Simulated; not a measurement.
# CsCd4As3, r2SCAN: a self-consistent calculation at fixed positions

Program: an electronic-structure code (development build), plane waves with its own PAW datasets. The cell is strained, with displaced atoms. It was generated, and needn't be a real material.

## Input

Lengths are in Å, energies in eV and positions fractional. Keys for the starting density, mixing and convergence are left out.

```yaml
crystal:
  lattice:
    - [4.484563, 0.002508, -0.007116]
    - [0.002508, 4.445273, 0.01945]
    - [-0.017062, 0.046634, 10.903873]
  atoms:
    - { symbol: Cs, position: [0.033978, 0.035785, 0.485961] }
    - { symbol: Cd, position: [0.029705, 0.486271, 0.166834] }
    - { symbol: Cd, position: [0.497775, 0.941366, 0.162878] }
    - { symbol: Cd, position: [0.994016, 0.496999, 0.817372] }
    - { symbol: Cd, position: [0.541182, 0.99413, 0.831316] }
    - { symbol: As, position: [0.487607, 0.514325, 0.325267] }
    - { symbol: As, position: [0.512087, 0.528364, 0.692804] }
    - { symbol: As, position: [0.972245, 0.956091, 0.004638] }
kpoints:
  mp_grid: { grid: [4, 4, 2], shift: [0.0, 0.0, 0.0] }
magnetization:
  spin_polarized: false
scf:
  occupations: { method: fermi_dirac }
  lower_state_search: "off"
hamiltonian:
  pseudopotentials: { kind: paw }
  xc: r2scan
basis:
  ecutwfc: 500
```

## Result

- Free energy: -53354.4601 eV per cell, -6669.3075 eV per atom (its zero depends on the PAW datasets)
- Energy extrapolated to zero smearing: -53354.4556 eV per cell
- Valence electrons: 134
- k-points at the start of the run: 20
- Spin: not polarised

Electrons near each atom are the smooth valence density's integral over a sphere (radii in Å: Cs 1.40, Cd 1.40, As 1.40). The spheres may overlap, only waves up to 11 Å⁻¹ are summed, and the values aren't ionic charges.

| Atom | Electrons |
|---|---|
| Cs 1 | 6.69 |
| Cd 2 | 18.71 |
| Cd 3 | 18.74 |
| Cd 4 | 18.75 |
| Cd 5 | 18.75 |
| As 6 | 14.03 |
| As 7 | 14.12 |
| As 8 | 14.10 |

Long-wave Fourier components of the smooth valence density, as its integral over the cell times exp(-iG·r), in electrons:

| h k l | d, Å | Re | Im |
|---|---|---|---|
| 0 0 1 | 10.903 | 31.7 | 0.70 |
| 0 0 2 | 5.452 | -35.8 | -0.27 |
| 1 0 0 | 4.484 | -7.25 | 2.56 |
| 0 1 0 | 4.445 | -8.66 | 10.3 |
| 1 0 -1 | 4.152 | 23.9 | 4.09 |
| 1 0 1 | 4.143 | 6.77 | 3.69 |
| 0 1 1 | 4.129 | 20.0 | 4.84 |
| 0 1 -1 | 4.104 | 15.1 | 6.27 |
| 0 0 3 | 3.635 | -30.8 | -11.7 |
| 1 0 -2 | 3.469 | 31.2 | 2.31 |
| 0 1 2 | 3.460 | 36.1 | -1.50 |
| 1 0 2 | 3.458 | 21.8 | -2.08 |
| 0 1 -2 | 3.431 | 27.7 | -2.03 |
| 1 1 0 | 3.159 | -21.2 | -1.11 |

This state isn't known to be the ground state.
